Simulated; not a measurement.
# Pb4O4H2I2, LDA with spin-orbit coupling: a self-consistent calculation at fixed positions

Program: an electronic-structure code (development build), plane waves with its own PAW datasets. The cell is strained, with displaced atoms. It was generated, and needn't be a real material.

## Input

Lengths are in Å, energies in eV and positions fractional. Keys for the starting density, mixing and convergence are left out.

```yaml
crystal:
  lattice:
    - [0.061353, 4.064759, 0.044866]
    - [6.739304, -1.929731, -0.028396]
    - [3.343968, -0.047621, -8.841172]
  atoms:
    - { symbol: Pb, position: [0.649097, 0.303201, 0.460897] }
    - { symbol: Pb, position: [0.350902, 0.70051, 0.536147] }
    - { symbol: Pb, position: [0.661884, 0.32626, 0.858121] }
    - { symbol: Pb, position: [0.336923, 0.674491, 0.142913] }
    - { symbol: O, position: [0.744875, 0.49262, 0.611846] }
    - { symbol: O, position: [0.252922, 0.505216, 0.385549] }
    - { symbol: O, position: [0.737921, 0.47903, 0.171951] }
    - { symbol: O, position: [0.26583, 0.523107, 0.827784] }
    - { symbol: H, position: [0.690436, 0.380883, 0.115355] }
    - { symbol: H, position: [0.307304, 0.618241, 0.882659] }
    - { symbol: I, position: [0.49848, 0.986766, 0.763799] }
    - { symbol: I, position: [0.505796, 0.013932, 0.232495] }
kpoints:
  mp_grid: { grid: [5, 3, 2], shift: [0.0, 0.5, 0.0] }
magnetization:
  noncollinear: true
  spin_orbit: true
scf:
  occupations: { method: fermi_dirac, width: 0.0378 }
hamiltonian:
  pseudopotentials: { kind: paw_fr }
  xc: lda
basis:
  ecutwfc: 420
```

## Result

- Free energy: -63524.3711 eV per cell, -5293.6976 eV per atom (its zero depends on the PAW datasets)
- Energy extrapolated to zero smearing: -63524.3711 eV per cell
- Valence electrons: 116
- k-points at the start of the run: 16
- Spin: spinor wavefunctions, with every site's spin moment under 0.01 μB

Electrons near each atom are the smooth valence density's integral over a sphere (radii in Å: Pb 1.40, O 0.95, H 0.66, I 1.40). The spheres may overlap, only waves up to 11 Å⁻¹ are summed, and the values aren't ionic charges.

| Atom | Electrons |
|---|---|
| Pb 1 | 12.05 |
| Pb 2 | 12.03 |
| Pb 3 | 12.11 |
| Pb 4 | 12.14 |
| O 5 | 5.61 |
| O 6 | 5.62 |
| O 7 | 5.77 |
| O 8 | 5.80 |
| H 9 | 1.00 |
| H 10 | 1.08 |
| I 11 | 15.23 |
| I 12 | 15.24 |

Long-wave Fourier components of the smooth valence density, as its integral over the cell times exp(-iG·r), in electrons:

| h k l | d, Å | Re | Im |
|---|---|---|---|
| 0 0 1 | 8.837 | -7.73 | -0.30 |
| 0 1 0 | 6.327 | -12.5 | 0.04 |
| 0 1 1 | 6.313 | 12.4 | 0.12 |
| 0 1 -1 | 4.451 | -0.30 | -0.28 |
| 0 1 2 | 4.436 | -1.83 | -0.78 |
| 0 0 2 | 4.418 | -16.2 | -0.22 |
| 1 0 0 | 3.909 | -47.1 | 0.29 |
| 1 -1 0 | 3.828 | -45.7 | 0.10 |
| 1 0 1 | 3.698 | -3.39 | -0.06 |
| 1 -1 -1 | 3.689 | -2.56 | -0.11 |
| 1 0 -1 | 3.464 | 6.19 | 0.14 |
| 0 2 1 | 3.384 | -3.07 | -0.32 |
| 1 -1 1 | 3.359 | 4.98 | 0.23 |
| 0 2 0 | 3.163 | 17.3 | 0.25 |

This state isn't known to be the ground state.
